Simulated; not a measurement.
# OsZnBa2O6, r2SCAN: a self-consistent calculation at fixed positions

Program: an electronic-structure code (development build), plane waves with its own PAW datasets. The cell is a known structure type with other elements put in, at an estimated volume. It was generated, and needn't be a real material.

## Input

Lengths are in Å, energies in eV and positions fractional. Keys for the starting density, mixing and convergence are left out.

```yaml
crystal:
  lattice:
    - [0.0, 4.07817262, 4.07817262]
    - [4.07817262, 0.0, 4.07817262]
    - [4.07817262, 4.07817262, 0.0]
  atoms:
    - { symbol: Os, position: [0.0, 0.0, 0.0], spin: 2.0 }
    - { symbol: Zn, position: [0.5, 0.5, 0.5] }
    - { symbol: Ba, position: [0.25, 0.25, 0.25] }
    - { symbol: Ba, position: [0.75, 0.75, 0.75] }
    - { symbol: O, position: [0.759920337, 0.240079663, 0.240079663] }
    - { symbol: O, position: [0.240079663, 0.759920337, 0.759920337] }
    - { symbol: O, position: [0.240079663, 0.759920337, 0.240079663] }
    - { symbol: O, position: [0.759920337, 0.240079663, 0.759920337] }
    - { symbol: O, position: [0.240079663, 0.240079663, 0.759920337] }
    - { symbol: O, position: [0.759920337, 0.759920337, 0.240079663] }
kpoints:
  mp_grid: { grid: [4, 4, 4], shift: [0.0, 0.0, 0.0] }
magnetization:
  spin_polarized: true
scf:
  occupations: { method: fermi_dirac }
hamiltonian:
  pseudopotentials: { kind: paw }
  xc: r2scan
basis:
  ecutwfc: 500
```

## Result

- Free energy: -30069.6184 eV per cell, -3006.9618 eV per atom (its zero depends on the PAW datasets)
- Energy extrapolated to zero smearing: -30069.5526 eV per cell
- Valence electrons: 84
- k-points at the start of the run: 8
- Spin: collinear
- Total spin moment of the cell: about 2.0 μB

Electrons near each atom are the smooth valence density's integral over a sphere (radii in Å: Os 1.40, Zn 1.40, Ba 1.40, O 0.95). The spheres may overlap, only waves up to 11 Å⁻¹ are summed, and the values aren't ionic charges. The spin moments are the program's own, from other spheres that don't overlap.

| Atom | Electrons | Spin moment, μB |
|---|---|---|
| Os 1 | 15.43 | 0.92 |
| Zn 2 | 11.40 | 0.00 |
| Ba 3 | 7.40 | 0.01 |
| Ba 4 | 7.40 | 0.01 |
| O 5 | 5.72 | 0.08 |
| O 6 | 5.72 | 0.08 |
| O 7 | 5.72 | 0.08 |
| O 8 | 5.72 | 0.08 |
| O 9 | 5.72 | 0.08 |
| O 10 | 5.72 | 0.08 |

Long-wave Fourier components of the smooth valence density, as its integral over the cell times exp(-iG·r), in electrons:

| h k l | d, Å | Re | Im |
|---|---|---|---|
| 0 0 1 | 4.709 | 4.12 | 0.00 |
| 0 1 0 | 4.709 | 4.12 | 0.00 |
| 1 0 0 | 4.709 | 4.12 | 0.00 |
| 1 1 1 | 4.709 | 4.12 | 0.00 |
| 0 1 1 | 4.078 | 20.6 | 0.00 |
| 1 0 1 | 4.078 | 20.6 | 0.00 |
| 1 1 0 | 4.078 | 20.6 | 0.00 |
| 0 1 -1 | 2.884 | 14.3 | 0.00 |
| 1 0 -1 | 2.884 | 14.3 | 0.00 |
| 1 1 2 | 2.884 | 14.3 | 0.00 |
| 1 2 1 | 2.884 | 14.3 | 0.00 |
| 1 -1 0 | 2.884 | 14.3 | 0.00 |
| 2 1 1 | 2.884 | 14.3 | 0.00 |
| 0 1 2 | 2.459 | -0.96 | 0.00 |

This state isn't known to be the ground state.
